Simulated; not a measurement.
# La2P2Ca, PBE: a self-consistent calculation at fixed positions

Program: an electronic-structure code (development build), plane waves with its own PAW datasets. The cell is a known structure type with other elements put in, then strained and with its atoms displaced. It was generated, and needn't be a real material.

## Input

Lengths are in Å, energies in eV and positions fractional. Keys for the starting density, mixing and convergence are left out.

```yaml
crystal:
  lattice:
    - [2.314693, 4.061938, -0.079939]
    - [-2.330911, 4.071301, -0.082784]
    - [0.004817, -0.159047, 7.722628]
  atoms:
    - { symbol: La, position: [0.31998, 0.347867, 0.631373] }
    - { symbol: La, position: [0.685853, 0.662158, 0.373612] }
    - { symbol: P, position: [0.343692, 0.323464, 0.25276] }
    - { symbol: P, position: [0.668857, 0.666974, 0.739883] }
    - { symbol: Ca, position: [0.992227, 0.983511, 0.991457] }
kpoints:
  mp_grid: { grid: [5, 5, 3], shift: [0.5, 0.5, 0.5] }
magnetization:
  spin_polarized: false
scf:
  occupations: { method: fermi_dirac }
  lower_state_search: "off"
hamiltonian:
  pseudopotentials: { kind: paw }
  xc: pbe
basis:
  ecutwfc: 420
```

## Result

- Free energy: -15832.8292 eV per cell, -3166.5658 eV per atom (its zero depends on the PAW datasets)
- Energy extrapolated to zero smearing: -15832.7518 eV per cell
- Valence electrons: 42
- k-points at the start of the run: 38
- Spin: not polarised

Electrons near each atom are the smooth valence density's integral over a sphere (radii in Å: La 1.40, P 1.39, Ca 1.40). The spheres may overlap, only waves up to 11 Å⁻¹ are summed, and the values aren't ionic charges.

| Atom | Electrons |
|---|---|
| La 1 | 8.39 |
| La 2 | 8.38 |
| P 3 | 4.55 |
| P 4 | 4.61 |
| Ca 5 | 8.30 |

Long-wave Fourier components of the smooth valence density, as its integral over the cell times exp(-iG·r), in electrons:

| h k l | d, Å | Re | Im |
|---|---|---|---|
| 0 0 1 | 7.718 | -4.30 | 0.66 |
| 1 1 0 | 4.064 | -2.76 | 1.40 |
| 0 1 0 | 4.040 | -2.64 | 0.84 |
| 1 0 0 | 4.026 | -1.16 | 0.55 |
| 0 0 2 | 3.859 | 0.42 | 0.46 |
| 1 1 -1 | 3.658 | 12.4 | 0.43 |
| 0 1 -1 | 3.611 | 8.72 | 0.40 |
| 1 0 -1 | 3.598 | 6.90 | -0.30 |
| 0 1 1 | 3.549 | 12.0 | 0.27 |
| 1 0 1 | 3.542 | 11.7 | 0.39 |
| 1 1 1 | 3.537 | 8.15 | 1.51 |
| 1 1 -2 | 2.857 | 1.20 | 0.25 |
| 0 1 -2 | 2.821 | 12.7 | -0.06 |
| 1 0 -2 | 2.813 | 13.4 | -0.35 |

This state isn't known to be the ground state.
